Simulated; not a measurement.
# Si2DyNi2, PBEsol with spin-orbit coupling: a self-consistent calculation at fixed positions

Program: an electronic-structure code (development build), plane waves with its own PAW datasets. The cell is a known structure type with other elements put in, then strained and with its atoms displaced. It was generated, and needn't be a real material.

## Input

Lengths are in Å, energies in eV and positions fractional. Keys for the starting density, mixing and convergence are left out.

```yaml
crystal:
  lattice:
    - [-0.012431, 3.982139, 0.016208]
    - [3.947936, -0.012431, -0.010153]
    - [1.980185, 1.965006, -4.858172]
  atoms:
    - { symbol: Si, position: [0.366189, 0.297625, 0.244063] }
    - { symbol: Si, position: [0.6578, 0.675161, 0.690685] }
    - { symbol: Dy, position: [0.088167, 0.97083, 0.046072], spin: 5, spin_axis: [0.35347, 0.35076, -0.8672] }
    - { symbol: Ni, position: [0.730016, 0.298063, 0.500307], spin: 2, spin_axis: [0.35347, 0.35076, -0.8672] }
    - { symbol: Ni, position: [0.263706, 0.750004, 0.468057], spin: 2, spin_axis: [0.35347, 0.35076, -0.8672] }
kpoints:
  mp_grid: { grid: [5, 5, 4], shift: [0.0, 0.0, 0.5] }
magnetization:
  noncollinear: true
  spin_orbit: true
scf:
  occupations: { method: gaussian, width: 0.0966 }
hamiltonian:
  pseudopotentials: { kind: paw_fr }
  xc: pbesol
basis:
  ecutwfc: 420
```

## Result

- Free energy: -23363.9494 eV per cell, -4672.7899 eV per atom (its zero depends on the PAW datasets)
- Energy extrapolated to zero smearing: -23363.9237 eV per cell
- Valence electrons: 64
- k-points at the start of the run: 100
- Spin: spinor wavefunctions
- Total spin moment of the cell: about (2.7, 2.8, -2.9) μB

Electrons near each atom are the smooth valence density's integral over a sphere (radii in Å: Si 1.40, Dy 1.40, Ni 1.38). The spheres may overlap, only waves up to 11 Å⁻¹ are summed, and the values aren't ionic charges. The spin moments are the program's own, under a smooth weight round each atom that overlaps its neighbours', so an atom can show some of a neighbour's spin and they needn't add up to the total.

| Atom | Electrons | Spin moment (x, y, z), μB |
|---|---|---|
| Si 1 | 3.99 | 0.01, 0.01, -0.01 |
| Si 2 | 3.88 | 0.00, 0.00, 0.00 |
| Dy 3 | 18.01 | 2.57, 2.59, -2.66 |
| Ni 4 | 18.12 | 0.02, 0.02, -0.02 |
| Ni 5 | 18.27 | 0.03, 0.03, -0.03 |

Long-wave Fourier components of the smooth valence density, as its integral over the cell times exp(-iG·r), in electrons:

| h k l | d, Å | Re | Im |
|---|---|---|---|
| 0 0 1 | 4.861 | -17.0 | -8.02 |
| 1 0 0 | 3.695 | 6.93 | -7.53 |
| 1 0 1 | 3.674 | 7.25 | -11.1 |
| 0 1 1 | 3.664 | 18.8 | -2.78 |
| 0 1 0 | 3.651 | 8.38 | 3.14 |
| 1 -1 0 | 2.812 | -14.6 | -12.7 |
| 1 1 1 | 2.795 | -15.1 | -6.03 |
| 1 0 -1 | 2.524 | 16.6 | -3.56 |
| 0 1 2 | 2.511 | 2.01 | -4.20 |
| 1 0 2 | 2.504 | 7.76 | -8.96 |
| 0 1 -1 | 2.499 | 11.8 | 4.52 |
| 1 -1 -1 | 2.444 | 32.3 | -2.90 |
| 0 0 2 | 2.430 | 31.1 | -1.49 |
| 1 1 0 | 2.425 | 33.1 | -7.03 |

This state isn't known to be the ground state. An open f shell has many self-consistent states, and a run often ends in a higher one.
